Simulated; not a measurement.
# Ga2H2Cs, r2SCAN: a self-consistent calculation at fixed positions

Program: an electronic-structure code (development build), plane waves with its own PAW datasets. The cell is a known structure type with other elements put in, at an estimated volume. It was generated, and needn't be a real material.

## Input

Lengths are in Å, energies in eV and positions fractional. Keys for the starting density, mixing and convergence are left out.

```yaml
crystal:
  lattice:
    - [2.357711, 4.083673, 0.0]
    - [-2.357711, 4.083673, 0.0]
    - [0.0, 0.0, 5.043652]
  atoms:
    - { symbol: Ga, position: [0.3333, 0.3334, 0.4656] }
    - { symbol: Ga, position: [0.6667, 0.6666, 0.5344] }
    - { symbol: H, position: [0.3333, 0.3334, 0.1067] }
    - { symbol: H, position: [0.6667, 0.6666, 0.8933] }
    - { symbol: Cs, position: [0.0, 0.0, 0.0] }
kpoints:
  mp_grid: { grid: [5, 5, 4], shift: [0.0, 0.0, 0.5] }
magnetization:
  spin_polarized: false
scf:
  occupations: { method: methfessel_paxton, width: 0.0234 }
  lower_state_search: "off"
hamiltonian:
  pseudopotentials: { kind: paw }
  xc: r2scan
basis:
  ecutwfc: 500
```

## Result

- Free energy: -13298.1593 eV per cell, -2659.6319 eV per atom (its zero depends on the PAW datasets)
- Energy extrapolated to zero smearing: -13298.1590 eV per cell
- Valence electrons: 37
- k-points at the start of the run: 30
- Spin: not polarised

Electrons near each atom are the smooth valence density's integral over a sphere (radii in Å: Ga 1.40, H 0.66, Cs 1.40). The spheres may overlap, only waves up to 11 Å⁻¹ are summed, and the values aren't ionic charges.

| Atom | Electrons |
|---|---|
| Ga 1 | 11.87 |
| Ga 2 | 11.87 |
| H 3 | 0.65 |
| H 4 | 0.65 |
| Cs 5 | 6.79 |

Long-wave Fourier components of the smooth valence density, as its integral over the cell times exp(-iG·r), in electrons:

| h k l | d, Å | Re | Im |
|---|---|---|---|
| 0 0 1 | 5.044 | -14.4 | 0.00 |
| 0 1 0 | 4.084 | -6.54 | 0.00 |
| 1 0 0 | 4.084 | -6.53 | 0.00 |
| 1 1 0 | 4.084 | -6.53 | 0.00 |
| 0 1 1 | 3.174 | 7.53 | 0.00 |
| 0 1 -1 | 3.174 | 16.2 | 0.00 |
| 1 0 1 | 3.174 | 7.52 | 0.00 |
| 1 0 -1 | 3.174 | 16.1 | 0.00 |
| 1 1 1 | 3.174 | 16.1 | 0.00 |
| 1 1 -1 | 3.174 | 7.52 | 0.00 |
| 0 0 2 | 2.522 | 17.0 | 0.00 |
| 1 -1 0 | 2.358 | 18.3 | 0.00 |
| 1 2 0 | 2.358 | 18.3 | 0.00 |
| 2 1 0 | 2.358 | 18.3 | 0.00 |

This state isn't known to be the ground state.
